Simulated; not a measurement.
# Si2Ru2Os, PBE: a self-consistent calculation at fixed positions

Program: an electronic-structure code (development build), plane waves with its own PAW datasets. The cell is a known structure type with other elements put in, at an estimated volume. It was generated, and needn't be a real material.

## Input

Lengths are in Å, energies in eV and positions fractional. Keys for the starting density, mixing and convergence are left out.

```yaml
crystal:
  lattice:
    - [0.0, 3.776812, 0.0]
    - [3.776812, 0.0, 0.0]
    - [1.888406, 1.888406, -4.602814]
  atoms:
    - { symbol: Si, position: [0.378, 0.378, 0.244] }
    - { symbol: Si, position: [0.622, 0.622, 0.756] }
    - { symbol: Ru, position: [0.75, 0.25, 0.5] }
    - { symbol: Ru, position: [0.25, 0.75, 0.5] }
    - { symbol: Os, position: [0.0, 0.0, 0.0] }
kpoints:
  mp_grid: { grid: [5, 5, 4], shift: [0.5, 0.5, 0.5] }
magnetization:
  spin_polarized: false
scf:
  occupations: { method: fermi_dirac }
  lower_state_search: "off"
hamiltonian:
  pseudopotentials: { kind: paw }
  xc: pbe
basis:
  ecutwfc: 420
```

## Result

- Free energy: -24411.5103 eV per cell, -4882.3021 eV per atom (its zero depends on the PAW datasets)
- Energy extrapolated to zero smearing: -24411.4436 eV per cell
- Valence electrons: 56
- k-points at the start of the run: 30
- Spin: not polarised

Electrons near each atom are the smooth valence density's integral over a sphere (radii in Å: Si 1.40, Ru 1.40, Os 1.40). The spheres may overlap, only waves up to 11 Å⁻¹ are summed, and the values aren't ionic charges.

| Atom | Electrons |
|---|---|
| Si 1 | 4.80 |
| Si 2 | 4.80 |
| Ru 3 | 16.04 |
| Ru 4 | 16.04 |
| Os 5 | 14.54 |

Long-wave Fourier components of the smooth valence density, as its integral over the cell times exp(-iG·r), in electrons:

| h k l | d, Å | Re | Im |
|---|---|---|---|
| 0 0 1 | 4.603 | -13.0 | 0.00 |
| 0 1 0 | 3.494 | 8.11 | 0.00 |
| 0 1 1 | 3.494 | 8.11 | 0.00 |
| 1 0 0 | 3.494 | 8.11 | 0.00 |
| 1 0 1 | 3.494 | 8.11 | 0.00 |
| 1 1 1 | 2.671 | -7.80 | 0.00 |
| 1 -1 0 | 2.671 | -7.80 | 0.00 |
| 0 1 2 | 2.382 | 7.48 | 0.00 |
| 0 1 -1 | 2.382 | 7.48 | 0.00 |
| 1 0 2 | 2.382 | 7.48 | 0.00 |
| 1 0 -1 | 2.382 | 7.48 | 0.00 |
| 1 1 0 | 2.310 | 20.8 | 0.00 |
| 1 1 2 | 2.310 | 20.8 | 0.00 |
| 1 -1 1 | 2.310 | 20.8 | 0.00 |

This state isn't known to be the ground state.
